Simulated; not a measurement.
# Ca2Br2F2, r2SCAN: a self-consistent calculation at fixed positions

Program: an electronic-structure code (development build), plane waves with its own PAW datasets. The cell is a known structure type with other elements put in, then strained and with its atoms displaced. It was generated, and needn't be a real material.

## Input

Lengths are in Å, energies in eV and positions fractional. Keys for the starting density, mixing and convergence are left out.

```yaml
crystal:
  lattice:
    - [4.029919, -0.001374, 0.000196]
    - [-0.001374, 4.053007, -0.002359]
    - [0.000344, -0.00413, 7.078193]
  atoms:
    - { symbol: Ca, position: [0.23246, 0.23314, 0.178095] }
    - { symbol: Ca, position: [0.743967, 0.71195, 0.775727] }
    - { symbol: Br, position: [0.251606, 0.221527, 0.648037] }
    - { symbol: Br, position: [0.734536, 0.732226, 0.357712] }
    - { symbol: F, position: [0.748988, 0.264902, 0.006611] }
    - { symbol: F, position: [0.237306, 0.786019, 0.008592] }
kpoints:
  mp_grid: { grid: [5, 5, 3], shift: [0.0, 0.5, 0.5] }
magnetization:
  spin_polarized: false
scf:
  occupations: { method: fermi_dirac }
  lower_state_search: "off"
hamiltonian:
  pseudopotentials: { kind: paw }
  xc: r2scan
basis:
  ecutwfc: 500
```

## Result

- Free energy: -10862.0306 eV per cell, -1810.3384 eV per atom (its zero depends on the PAW datasets)
- Energy extrapolated to zero smearing: -10862.0306 eV per cell
- Valence electrons: 48
- k-points at the start of the run: 38
- Spin: not polarised

Electrons near each atom are the smooth valence density's integral over a sphere (radii in Å: Ca 1.40, Br 1.40, F 0.96). The spheres may overlap, only waves up to 11 Å⁻¹ are summed, and the values aren't ionic charges.

| Atom | Electrons |
|---|---|
| Ca 1 | 8.43 |
| Ca 2 | 8.32 |
| Br 3 | 6.20 |
| Br 4 | 6.19 |
| F 5 | 6.74 |
| F 6 | 6.75 |

Long-wave Fourier components of the smooth valence density, as the integral over the cell of the density times exp(-iG·r), in electrons:

| h k l | d, Å | Re | Im |
|---|---|---|---|
| 0 0 1 | 7.078 | 11.3 | 0.19 |
| 0 1 0 | 4.053 | 0.21 | -0.24 |
| 1 0 0 | 4.030 | 0.48 | 0.04 |
| 0 0 2 | 3.539 | 0.17 | -4.04 |
| 0 1 -1 | 3.519 | 6.39 | -0.79 |
| 0 1 1 | 3.515 | -4.98 | -3.29 |
| 1 0 1 | 3.502 | -4.99 | -2.45 |
| 1 0 -1 | 3.502 | 6.90 | -1.19 |
| 1 -1 0 | 2.859 | 5.33 | -3.77 |
| 1 1 0 | 2.857 | -4.85 | -4.88 |
| 0 1 -2 | 2.667 | 11.1 | 0.05 |
| 0 1 2 | 2.664 | -8.26 | -2.99 |
| 1 0 2 | 2.659 | -9.71 | -2.17 |
| 1 0 -2 | 2.659 | 10.3 | -0.72 |

This state isn't known to be the ground state.
